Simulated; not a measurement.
# Ge2LuRh2, PBEsol with spin-orbit coupling: a self-consistent calculation at fixed positions

Program: an electronic-structure code (development build), plane waves with its own PAW datasets. The cell is a known structure type with other elements put in, then strained and with its atoms displaced. It was generated, and needn't be a real material.

## Input

Lengths are in Å, energies in eV and positions fractional. Keys for the starting density, mixing and convergence are left out.

```yaml
crystal:
  lattice:
    - [0.010257, 4.153666, 0.169526]
    - [4.038986, 0.010257, 0.006423]
    - [2.016739, 1.873916, -4.698029]
  atoms:
    - { symbol: Ge, position: [0.346378, 0.367876, 0.282847] }
    - { symbol: Ge, position: [0.588218, 0.600499, 0.731712] }
    - { symbol: Lu, position: [0.036832, 0.991758, 0.000612] }
    - { symbol: Rh, position: [0.75665, 0.228291, 0.518576], spin: 1, spin_axis: [0.37037, 0.34414, -0.86278] }
    - { symbol: Rh, position: [0.268424, 0.699982, 0.503148], spin: 1, spin_axis: [0.37037, 0.34414, -0.86278] }
kpoints:
  mp_grid: { grid: [5, 5, 4], shift: [0.5, 0.0, 0.5] }
magnetization:
  noncollinear: true
  spin_orbit: true
scf:
  occupations: { method: fermi_dirac }
hamiltonian:
  pseudopotentials: { kind: paw_fr }
  xc: pbesol
basis:
  ecutwfc: 420
```

## Result

- Free energy: -35817.9841 eV per cell, -7163.5968 eV per atom (its zero depends on the PAW datasets)
- Energy extrapolated to zero smearing: -35817.9373 eV per cell
- Valence electrons: 87
- k-points at the start of the run: 100
- Spin: spinor wavefunctions, with every site's spin moment under 0.01 μB

Electrons near each atom are the smooth valence density's integral over a sphere (radii in Å: Ge 1.40, Lu 1.40, Rh 1.40). The spheres may overlap, only waves up to 11 Å⁻¹ are summed, and the values aren't ionic charges.

| Atom | Electrons |
|---|---|
| Ge 1 | 13.99 |
| Ge 2 | 14.19 |
| Lu 3 | 22.84 |
| Rh 4 | 16.82 |
| Rh 5 | 17.17 |

Long-wave Fourier components of the smooth valence density, as the integral over the cell of the density times exp(-iG·r), in electrons:

| h k l | d, Å | Re | Im |
|---|---|---|---|
| 0 0 1 | 4.774 | -10.7 | 2.01 |
| 1 0 0 | 3.922 | 2.42 | -7.71 |
| 0 1 0 | 3.724 | 0.93 | -1.11 |
| 0 1 1 | 3.716 | 10.9 | 0.82 |
| 1 0 1 | 3.688 | 6.30 | -6.35 |
| 1 1 1 | 2.899 | 13.6 | 0.04 |
| 1 -1 0 | 2.885 | 15.2 | 3.58 |
| 1 0 -1 | 2.633 | 30.8 | -0.04 |
| 1 1 0 | 2.548 | 34.6 | 0.33 |
| 1 -1 -1 | 2.533 | 28.9 | -8.99 |
| 0 1 -1 | 2.503 | 29.2 | 2.97 |
| 0 1 2 | 2.496 | 27.7 | 0.52 |
| 1 0 2 | 2.427 | 30.6 | -2.00 |
| 1 1 2 | 2.413 | 25.1 | -4.00 |

This state isn't known to be the ground state.
